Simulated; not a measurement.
# Pt2B2Nd, PBE: a self-consistent calculation at fixed positions

Program: an electronic-structure code (development build), plane waves with its own PAW datasets. The cell is a known structure type with other elements put in, then strained and with its atoms displaced. It was generated, and needn't be a real material.

## Input

Lengths are in Å, energies in eV and positions fractional. Keys for the starting density, mixing and convergence are left out.

```yaml
crystal:
  lattice:
    - [-0.015008, 4.017724, 0.008496]
    - [4.008503, -0.015008, -0.022985]
    - [2.023302, 1.991542, -4.676351]
  atoms:
    - { symbol: Pt, position: [0.737638, 0.218306, 0.463978] }
    - { symbol: Pt, position: [0.212335, 0.70818, 0.482267] }
    - { symbol: B, position: [0.347289, 0.355623, 0.262096] }
    - { symbol: B, position: [0.633963, 0.655681, 0.726317] }
    - { symbol: Nd, position: [0.989689, 0.948538, 0.046003] }
kpoints:
  mp_grid: { grid: [5, 5, 4], shift: [0.0, 0.5, 0.0] }
magnetization:
  spin_polarized: true
scf:
  occupations: { method: fermi_dirac }
hamiltonian:
  pseudopotentials: { kind: paw }
  xc: pbe
basis:
  ecutwfc: 420
```

## Result

- Free energy: -32689.8007 eV per cell, -6537.9601 eV per atom (its zero depends on the PAW datasets)
- Energy extrapolated to zero smearing: -32689.6838 eV per cell
- Valence electrons: 56
- k-points at the start of the run: 51
- Spin: collinear
- Total spin moment of the cell: about 3.5 μB

Electrons near each atom are the smooth valence density's integral over a sphere (radii in Å: Pt 1.40, B 1.15, Nd 1.40). The spheres may overlap, only waves up to 11 Å⁻¹ are summed, and the values aren't ionic charges. The spin moments are the program's own, from other spheres that don't overlap.

| Atom | Electrons | Spin moment, μB |
|---|---|---|
| Pt 1 | 17.35 | 0.01 |
| Pt 2 | 17.31 | 0.01 |
| B 3 | 2.83 | -0.01 |
| B 4 | 2.67 | 0.01 |
| Nd 5 | 11.72 | 3.13 |

Long-wave Fourier components of the smooth valence density, as its integral over the cell times exp(-iG·r), in electrons:

| h k l | d, Å | Re | Im |
|---|---|---|---|
| 0 0 1 | 4.669 | -19.3 | -7.71 |
| 0 1 1 | 3.699 | 5.03 | 0.02 |
| 1 0 0 | 3.696 | 8.07 | 0.71 |
| 1 0 1 | 3.685 | 5.00 | -2.28 |
| 0 1 0 | 3.668 | 4.91 | 2.50 |
| 1 -1 0 | 2.848 | -12.2 | 0.20 |
| 1 1 1 | 2.827 | -8.90 | -10.2 |
| 0 1 2 | 2.472 | 7.28 | -0.39 |
| 1 0 -1 | 2.466 | 3.70 | 1.77 |
| 1 0 2 | 2.456 | 5.03 | -2.50 |
| 0 1 -1 | 2.445 | 6.95 | 2.75 |
| 1 -1 -1 | 2.443 | 21.4 | -3.98 |
| 1 1 2 | 2.424 | 17.5 | 10.5 |
| 1 -1 1 | 2.420 | 20.8 | -0.91 |

This state isn't known to be the ground state. An open f shell has many self-consistent states, and a run often ends in a higher one.
